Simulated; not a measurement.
# Nd2Ag4In2, r2SCAN: a self-consistent calculation at fixed positions

Program: an electronic-structure code (development build), plane waves with its own PAW datasets. The cell is strained, with displaced atoms. It was generated, and needn't be a real material.

## Input

Lengths are in Å, energies in eV and positions fractional. Keys for the starting density, mixing and convergence are left out.

```yaml
crystal:
  lattice:
    - [-3.638394, 0.072629, 3.652206]
    - [3.434647, 0.063932, 3.448459]
    - [-0.008697, 7.147476, 0.136561]
  atoms:
    - { symbol: Nd, position: [0.004937, 0.003568, 0.495461] }
    - { symbol: Nd, position: [0.50502, 0.493908, 0.99968] }
    - { symbol: Ag, position: [0.000146, 0.50345, 0.25248] }
    - { symbol: Ag, position: [0.49928, 0.997935, 0.756268] }
    - { symbol: Ag, position: [0.999213, 0.494859, 0.744091] }
    - { symbol: Ag, position: [0.513894, 0.009136, 0.250859] }
    - { symbol: In, position: [0.985655, 0.006665, 0.999034] }
    - { symbol: In, position: [0.50006, 0.501398, 0.497823] }
kpoints:
  mp_grid: { grid: [4, 4, 3], shift: [0.0, 0.5, 0.5] }
magnetization:
  spin_polarized: false
scf:
  occupations: { method: fermi_dirac }
  lower_state_search: standard
hamiltonian:
  pseudopotentials: { kind: paw }
  xc: r2scan
basis:
  ecutwfc: 500
```

## Result

- Free energy: -56326.9617 eV per cell, -7040.8702 eV per atom (its zero depends on the PAW datasets)
- Energy extrapolated to zero smearing: -56326.5601 eV per cell
- Valence electrons: 130
- k-points at the start of the run: 24
- Spin: not polarised

Electrons near each atom are the smooth valence density's integral over a sphere (radii in Å: Nd 1.40, Ag 1.40, In 1.40). The spheres may overlap, only waves up to 11 Å⁻¹ are summed, and the values aren't ionic charges.

| Atom | Electrons |
|---|---|
| Nd 1 | 11.53 |
| Nd 2 | 11.53 |
| Ag 3 | 18.13 |
| Ag 4 | 18.12 |
| Ag 5 | 18.12 |
| Ag 6 | 18.13 |
| In 7 | 11.45 |
| In 8 | 11.45 |

Long-wave Fourier components of the smooth valence density, as its integral over the cell times exp(-iG·r), in electrons:

| h k l | d, Å | Re | Im |
|---|---|---|---|
| 0 0 1 | 7.144 | -0.32 | -0.43 |
| 1 0 0 | 5.154 | 0.02 | 2.38 |
| 0 1 0 | 4.866 | -0.02 | -1.85 |
| 1 0 1 | 4.237 | 0.94 | 1.29 |
| 1 0 -1 | 4.124 | -1.51 | 1.55 |
| 0 1 1 | 4.071 | 2.22 | -0.66 |
| 0 1 -1 | 3.974 | 2.81 | -0.53 |
| 0 0 2 | 3.572 | -23.3 | 1.49 |
| 1 1 0 | 3.544 | -23.2 | 1.54 |
| 1 -1 0 | 3.532 | -23.4 | 1.22 |
| 1 1 1 | 3.224 | 3.19 | 0.51 |
| 1 -1 1 | 3.167 | -0.20 | 0.30 |
| 1 -1 -1 | 3.165 | 0.52 | 0.77 |
| 1 1 -1 | 3.127 | -2.63 | 1.21 |

This state isn't known to be the ground state.
